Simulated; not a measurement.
# Cu4S8Si2Mg2, PBE +U: a self-consistent calculation at fixed positions

Program: an electronic-structure code (development build), plane waves with its own PAW datasets. The cell is a crystal's, with a point defect. It was generated, and needn't be a real material.

## Input

Lengths are in Å, energies in eV and positions fractional. Keys for the starting density, mixing and convergence are left out.

```yaml
crystal:
  lattice:
    - [7.635435, -0.089809, 0.112887]
    - [-0.076568, 6.641046, -0.082374]
    - [0.092229, -0.078938, 6.134405]
  atoms:
    - { symbol: Cu, position: [0.246059, 0.169104, 0.488311], spin: 1.0 }
    - { symbol: S, position: [0.252844, 0.831356, 0.024069] }
    - { symbol: Cu, position: [0.762744, 0.16337, 0.493266], spin: 1.0 }
    - { symbol: Cu, position: [0.753425, 0.815825, 0.983358], spin: 1.0 }
    - { symbol: Si, position: [0.015803, 0.322536, 0.007779] }
    - { symbol: Si, position: [0.501854, 0.669374, 0.511418] }
    - { symbol: Mg, position: [0.993463, 0.647816, 0.478241] }
    - { symbol: Mg, position: [0.502255, 0.332044, 0.0133] }
    - { symbol: S, position: [0.227621, 0.162891, 0.114411] }
    - { symbol: S, position: [0.278008, 0.838922, 0.609814] }
    - { symbol: S, position: [0.772551, 0.165382, 0.120982] }
    - { symbol: Cu, position: [0.724922, 0.849441, 0.615464], spin: 1.0 }
    - { symbol: S, position: [0.005331, 0.321657, 0.659257] }
    - { symbol: S, position: [0.509365, 0.690398, 0.161326] }
    - { symbol: S, position: [0.005157, 0.628348, 0.096696] }
    - { symbol: S, position: [0.489156, 0.354263, 0.597654] }
kpoints:
  mp_grid: { grid: [3, 3, 3], shift: [0.0, 0.5, 0.0] }
magnetization:
  spin_polarized: true
scf:
  occupations: { method: fermi_dirac, width: 0.0722 }
hamiltonian:
  pseudopotentials: { kind: paw }
  xc: pbe
  hubbard:
    sites: [{ species: Cu, l: d, u_eff: 2.0 }]
    projectors: all-electron-ortho-atomic
basis:
  ecutwfc: 420
```

## Result

- Free energy: -38837.8120 eV per cell, -2427.3633 eV per atom (its zero depends on the PAW datasets)
- Energy extrapolated to zero smearing: -38837.7431 eV per cell
- Valence electrons: 152
- k-points at the start of the run: 14
- Spin: collinear, with every site's spin moment under 0.01 μB

Electrons near each atom are the smooth valence density's integral over a sphere (radii in Å: Cu 1.40, S 1.32, Si 1.40, Mg 1.40). The spheres may overlap, only waves up to 11 Å⁻¹ are summed, and the values aren't ionic charges.

| Atom | Electrons |
|---|---|
| Cu 1 | 18.70 |
| S 2 | 5.30 |
| Cu 3 | 18.60 |
| Cu 4 | 18.54 |
| Si 5 | 4.11 |
| Si 6 | 3.97 |
| Mg 7 | 9.03 |
| Mg 8 | 8.98 |
| S 9 | 5.62 |
| S 10 | 5.43 |
| S 11 | 5.47 |
| Cu 12 | 18.76 |
| S 13 | 5.54 |
| S 14 | 5.49 |
| S 15 | 5.56 |
| S 16 | 5.48 |

Long-wave Fourier components of the smooth valence density, as its integral over the cell times exp(-iG·r), in electrons:

| h k l | d, Å | Re | Im |
|---|---|---|---|
| 1 0 0 | 7.631 | -0.11 | 25.4 |
| 0 1 0 | 6.638 | 22.6 | -0.88 |
| 0 0 1 | 6.131 | -22.7 | 5.48 |
| 1 -1 0 | 5.066 | 21.3 | 9.65 |
| 1 1 0 | 4.953 | -24.7 | 15.9 |
| 1 0 1 | 4.850 | -18.1 | 1.74 |
| 1 0 -1 | 4.713 | 3.22 | 4.62 |
| 0 1 -1 | 4.561 | -4.55 | 15.8 |
| 0 1 1 | 4.449 | -21.8 | 26.5 |
| 1 -1 1 | 3.981 | 0.56 | 2.87 |
| 1 1 1 | 3.854 | -2.21 | -7.13 |
| 1 1 -1 | 3.852 | 6.07 | 11.3 |
| 1 -1 -1 | 3.834 | 17.5 | -12.0 |
| 2 0 0 | 3.816 | -43.6 | -1.53 |

This state isn't known to be the ground state.
